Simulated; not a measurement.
# Ge2Ru2Lu, r2SCAN: a self-consistent calculation at fixed positions

Program: an electronic-structure code (development build), plane waves with its own PAW datasets. The cell is a known structure type with other elements put in, at an estimated volume. It was generated, and needn't be a real material.

## Input

Lengths are in Å, energies in eV and positions fractional. Keys for the starting density, mixing and convergence are left out.

```yaml
crystal:
  lattice:
    - [0.0, 4.230116, 0.0]
    - [4.230116, 0.0, 0.0]
    - [2.115058, 2.115058, -4.912994]
  atoms:
    - { symbol: Ge, position: [0.375, 0.375, 0.25] }
    - { symbol: Ge, position: [0.625, 0.625, 0.75] }
    - { symbol: Ru, position: [0.75, 0.25, 0.5] }
    - { symbol: Ru, position: [0.25, 0.75, 0.5] }
    - { symbol: Lu, position: [0.0, 0.0, 0.0] }
kpoints:
  mp_grid: { grid: [5, 5, 4], shift: [0.0, 0.0, 0.0] }
magnetization:
  spin_polarized: false
scf:
  occupations: { method: fermi_dirac }
  lower_state_search: "off"
hamiltonian:
  pseudopotentials: { kind: paw }
  xc: r2scan
basis:
  ecutwfc: 500
```

## Result

- Free energy: -35134.1090 eV per cell, -7026.8218 eV per atom (its zero depends on the PAW datasets)
- Energy extrapolated to zero smearing: -35134.0692 eV per cell
- Valence electrons: 85
- k-points at the start of the run: 33
- Spin: not polarised

Electrons near each atom are the smooth valence density's integral over a sphere (radii in Å: Ge 1.40, Ru 1.40, Lu 1.40). The spheres may overlap, only waves up to 11 Å⁻¹ are summed, and the values aren't ionic charges.

| Atom | Electrons |
|---|---|
| Ge 1 | 13.53 |
| Ge 2 | 13.53 |
| Ru 3 | 15.40 |
| Ru 4 | 15.40 |
| Lu 5 | 22.71 |

Long-wave Fourier components of the smooth valence density, as its integral over the cell times exp(-iG·r), in electrons:

| h k l | d, Å | Re | Im |
|---|---|---|---|
| 0 0 1 | 4.913 | -5.24 | 0.00 |
| 0 1 0 | 3.885 | 3.91 | 0.00 |
| 0 1 1 | 3.885 | 3.91 | 0.00 |
| 1 0 0 | 3.885 | 3.91 | 0.00 |
| 1 0 1 | 3.885 | 3.91 | 0.00 |
| 1 1 1 | 2.991 | 17.1 | 0.00 |
| 1 -1 0 | 2.991 | 17.1 | 0.00 |
| 0 1 2 | 2.590 | 28.1 | 0.00 |
| 0 1 -1 | 2.590 | 28.1 | 0.00 |
| 1 0 2 | 2.590 | 28.1 | 0.00 |
| 1 0 -1 | 2.590 | 28.1 | 0.00 |
| 1 1 0 | 2.555 | 31.8 | 0.00 |
| 1 1 2 | 2.555 | 31.8 | 0.00 |
| 1 -1 1 | 2.555 | 31.8 | 0.00 |

This state isn't known to be the ground state.
